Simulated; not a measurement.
# Cr2F6Tl2, r2SCAN: a self-consistent calculation at fixed positions

Program: an electronic-structure code (development build), plane waves with its own PAW datasets. The cell is a known structure type with other elements put in, at an estimated volume. It was generated, and needn't be a real material.

## Input

Lengths are in Å, energies in eV and positions fractional. Keys for the starting density, mixing and convergence are left out.

```yaml
crystal:
  lattice:
    - [0.0, 4.20513058, 4.20513058]
    - [4.20513058, 0.0, 4.20513058]
    - [4.20513058, 4.20513058, 0.0]
  atoms:
    - { symbol: Cr, position: [0.0, 0.0, 0.0], spin: 4.0 }
    - { symbol: Cr, position: [0.5, 0.5, 0.5], spin: 4.0 }
    - { symbol: F, position: [0.75, 0.25, 0.25] }
    - { symbol: F, position: [0.25, 0.75, 0.75] }
    - { symbol: F, position: [0.25, 0.75, 0.25] }
    - { symbol: F, position: [0.75, 0.25, 0.75] }
    - { symbol: F, position: [0.25, 0.25, 0.75] }
    - { symbol: F, position: [0.75, 0.75, 0.25] }
    - { symbol: Tl, position: [0.25, 0.25, 0.25] }
    - { symbol: Tl, position: [0.75, 0.75, 0.75] }
kpoints:
  mp_grid: { grid: [4, 4, 4], shift: [0.0, 0.0, 0.0] }
magnetization:
  spin_polarized: true
scf:
  occupations: { method: fermi_dirac, width: 0.0371 }
hamiltonian:
  pseudopotentials: { kind: paw }
  xc: r2scan
basis:
  ecutwfc: 500
```

## Result

- Free energy: -34547.7107 eV per cell, -3454.7711 eV per atom (its zero depends on the PAW datasets)
- Energy extrapolated to zero smearing: -34547.7024 eV per cell
- Valence electrons: 96
- k-points at the start of the run: 8
- Spin: collinear
- Total spin moment of the cell: about 8.0 μB

Electrons near each atom are the smooth valence density's integral over a sphere (radii in Å: Cr 1.40, F 0.96, Tl 1.40). The spheres may overlap, only waves up to 11 Å⁻¹ are summed, and the values aren't ionic charges. The spin moments are the program's own, from other spheres that don't overlap.

| Atom | Electrons | Spin moment, μB |
|---|---|---|
| Cr 1 | 13.19 | 3.27 |
| Cr 2 | 13.19 | 3.27 |
| F 3 | 6.73 | 0.02 |
| F 4 | 6.73 | 0.02 |
| F 5 | 6.73 | 0.02 |
| F 6 | 6.73 | 0.02 |
| F 7 | 6.73 | 0.02 |
| F 8 | 6.73 | 0.02 |
| Tl 9 | 11.12 | 0.01 |
| Tl 10 | 11.12 | 0.01 |

Long-wave Fourier components of the smooth valence density, as its integral over the cell times exp(-iG·r), in electrons:

| h k l | d, Å | Re | Im |
|---|---|---|---|
| 0 1 1 | 4.205 | 16.3 | 0.00 |
| 1 0 1 | 4.205 | 16.3 | 0.00 |
| 1 1 0 | 4.205 | 16.3 | 0.00 |
| 0 1 -1 | 2.974 | 21.4 | 0.00 |
| 1 0 -1 | 2.974 | 21.4 | 0.00 |
| 1 1 2 | 2.974 | 21.4 | 0.00 |
| 1 2 1 | 2.974 | 21.4 | 0.00 |
| 1 -1 0 | 2.974 | 21.4 | 0.00 |
| 2 1 1 | 2.974 | 21.4 | 0.00 |
| 0 0 2 | 2.428 | -23.4 | 0.00 |
| 0 2 0 | 2.428 | -23.4 | 0.00 |
| 2 0 0 | 2.428 | -23.4 | 0.00 |
| 2 2 2 | 2.428 | -23.4 | 0.00 |
| 0 2 2 | 2.103 | 48.1 | 0.00 |

This state isn't known to be the ground state.
